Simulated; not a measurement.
# F6K2Ru, r2SCAN: a self-consistent calculation at fixed positions

Program: an electronic-structure code (development build), plane waves with its own PAW datasets. The cell is a known structure type with other elements put in, at an estimated volume. It was generated, and needn't be a real material.

## Input

Lengths are in Å, energies in eV and positions fractional. Keys for the starting density, mixing and convergence are left out.

```yaml
crystal:
  lattice:
    - [5.743136, 0.0, 0.0]
    - [-2.871568, 4.973704, 0.0]
    - [0.0, 0.0, 4.613915]
  atoms:
    - { symbol: F, position: [0.1626, 0.8374, 0.226] }
    - { symbol: F, position: [0.1626, 0.3252, 0.226] }
    - { symbol: F, position: [0.6748, 0.8374, 0.226] }
    - { symbol: F, position: [0.8374, 0.1626, 0.774] }
    - { symbol: F, position: [0.3252, 0.1626, 0.774] }
    - { symbol: F, position: [0.8374, 0.6748, 0.774] }
    - { symbol: K, position: [0.3333, 0.6667, 0.7088] }
    - { symbol: K, position: [0.6667, 0.3333, 0.2912] }
    - { symbol: Ru, position: [0.0, 0.0, 0.0] }
kpoints:
  mp_grid: { grid: [4, 4, 4], shift: [0.0, 0.0, 0.5] }
magnetization:
  spin_polarized: false
scf:
  occupations: { method: fermi_dirac }
  lower_state_search: "off"
hamiltonian:
  pseudopotentials: { kind: paw }
  xc: r2scan
basis:
  ecutwfc: 500
```

## Result

- Free energy: -13839.4366 eV per cell, -1537.7152 eV per atom (its zero depends on the PAW datasets)
- Energy extrapolated to zero smearing: -13839.2583 eV per cell
- Valence electrons: 76
- k-points at the start of the run: 20
- Spin: not polarised

Electrons near each atom are the smooth valence density's integral over a sphere (radii in Å: F 0.96, K 1.40, Ru 1.40). The spheres may overlap, only waves up to 11 Å⁻¹ are summed, and the values aren't ionic charges.

| Atom | Electrons |
|---|---|
| F 1 | 6.73 |
| F 2 | 6.73 |
| F 3 | 6.73 |
| F 4 | 6.73 |
| F 5 | 6.73 |
| F 6 | 6.73 |
| K 7 | 7.81 |
| K 8 | 7.81 |
| Ru 9 | 15.81 |

Long-wave Fourier components of the smooth valence density, as its integral over the cell times exp(-iG·r), in electrons:

| h k l | d, Å | Re | Im |
|---|---|---|---|
| 0 1 0 | 4.974 | 13.4 | 0.00 |
| 1 0 0 | 4.974 | 13.4 | 0.00 |
| 1 -1 0 | 4.974 | 13.4 | 0.00 |
| 0 0 1 | 4.614 | 14.6 | 0.00 |
| 0 1 1 | 3.383 | 12.7 | 0.00 |
| 0 1 -1 | 3.383 | 12.7 | 0.00 |
| 1 0 1 | 3.383 | 12.7 | 0.00 |
| 1 0 -1 | 3.383 | 12.7 | 0.00 |
| 1 -1 1 | 3.383 | 12.8 | 0.00 |
| 1 -1 -1 | 3.383 | 12.7 | 0.00 |
| 1 1 0 | 2.872 | 8.05 | 0.00 |
| 1 -2 0 | 2.872 | 8.05 | 0.00 |
| 2 -1 0 | 2.872 | 8.05 | 0.00 |
| 0 2 0 | 2.487 | -10.9 | 0.00 |

This state isn't known to be the ground state.
